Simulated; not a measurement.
# Ge12, r2SCAN: a self-consistent calculation at fixed positions

Program: an electronic-structure code (development build), plane waves with its own PAW datasets. The cell is a slab in vacuum. It was generated, and needn't be a real material.

## Input

Lengths are in Å, energies in eV and positions fractional. Keys for the starting density, mixing and convergence are left out.

```yaml
crystal:
  lattice:
    - [3.515225, 0.0, 0.0]
    - [0.024088, -17.621828, 0.0]
    - [0.0, 0.0, 19.07086306]
  atoms:
    - { symbol: Ge, position: [0.404382, 0.993326, 0.5542939] }
    - { symbol: Ge, position: [0.460382, 0.506853, 0.55036954] }
    - { symbol: Ge, position: [0.47595, 0.181202, 0.44731017] }
    - { symbol: Ge, position: [0.852727, 0.654111, 0.49935407] }
    - { symbol: Ge, position: [0.917247, 0.337604, 0.50155151] }
    - { symbol: Ge, position: [0.385, 0.822987, 0.45588209] }
    - { symbol: Ge, position: [0.379575, 0.037742, 0.4457061] }
    - { symbol: Ge, position: [0.873415, 0.552264, 0.49301568] }
    - { symbol: Ge, position: [0.911975, 0.218346, 0.50211892] }
    - { symbol: Ge, position: [0.453173, 0.705358, 0.44630137] }
    - { symbol: Ge, position: [0.417548, 0.379482, 0.55278292] }
    - { symbol: Ge, position: [0.40663, 0.875005, 0.54858815] }
kpoints:
  mp_grid: { grid: [5, 1, 1], shift: [0.0, 0.5, 0.0] }
magnetization:
  spin_polarized: false
scf:
  occupations: { method: fermi_dirac }
  lower_state_search: "off"
hamiltonian:
  pseudopotentials: { kind: paw }
  xc: r2scan
efield:
  axis: 3
  dipole_correction: true
  amplitude: 0.036
basis:
  ecutwfc: 500
```

## Result

- Free energy: -51611.8335 eV per cell, -4300.9861 eV per atom (its zero depends on the PAW datasets)
- Energy extrapolated to zero smearing: -51611.7321 eV per cell
- Valence electrons: 168
- k-points at the start of the run: 3
- Spin: not polarised

Electrons near each atom are the smooth valence density's integral over a sphere (radii in Å: Ge 1.40). The spheres may overlap, only waves up to 11 Å⁻¹ are summed, and the values aren't ionic charges.

| Atom | Electrons |
|---|---|
| Ge 1 | 13.20 |
| Ge 2 | 13.54 |
| Ge 3 | 13.46 |
| Ge 4 | 14.41 |
| Ge 5 | 13.73 |
| Ge 6 | 13.50 |
| Ge 7 | 12.83 |
| Ge 8 | 14.38 |
| Ge 9 | 13.81 |
| Ge 10 | 13.80 |
| Ge 11 | 13.58 |
| Ge 12 | 13.50 |

Long-wave Fourier components of the smooth valence density, as its integral over the cell times exp(-iG·r), in electrons:

| h k l | d, Å | Re | Im |
|---|---|---|---|
| 0 0 1 | 19.071 | -160 | -0.25 |
| 0 1 0 | 17.622 | -4.13 | 1.83 |
| 0 1 1 | 12.943 | 8.12 | -7.60 |
| 0 1 -1 | 12.943 | 2.29 | 4.68 |
| 0 0 2 | 9.535 | 139 | 0.48 |
| 0 2 0 | 8.811 | -1.37 | -0.03 |
| 0 1 2 | 8.386 | -13.6 | 11.7 |
| 0 1 -2 | 8.386 | -2.72 | -10.8 |
| 0 2 1 | 7.998 | -11.3 | 13.2 |
| 0 2 -1 | 7.998 | 15.5 | -12.3 |
| 0 2 2 | 6.471 | 20.4 | -25.0 |
| 0 2 -2 | 6.471 | -28.6 | 21.7 |
| 0 0 3 | 6.357 | -108 | -0.69 |
| 0 1 3 | 5.980 | 19.5 | -13.4 |

This state isn't known to be the ground state.
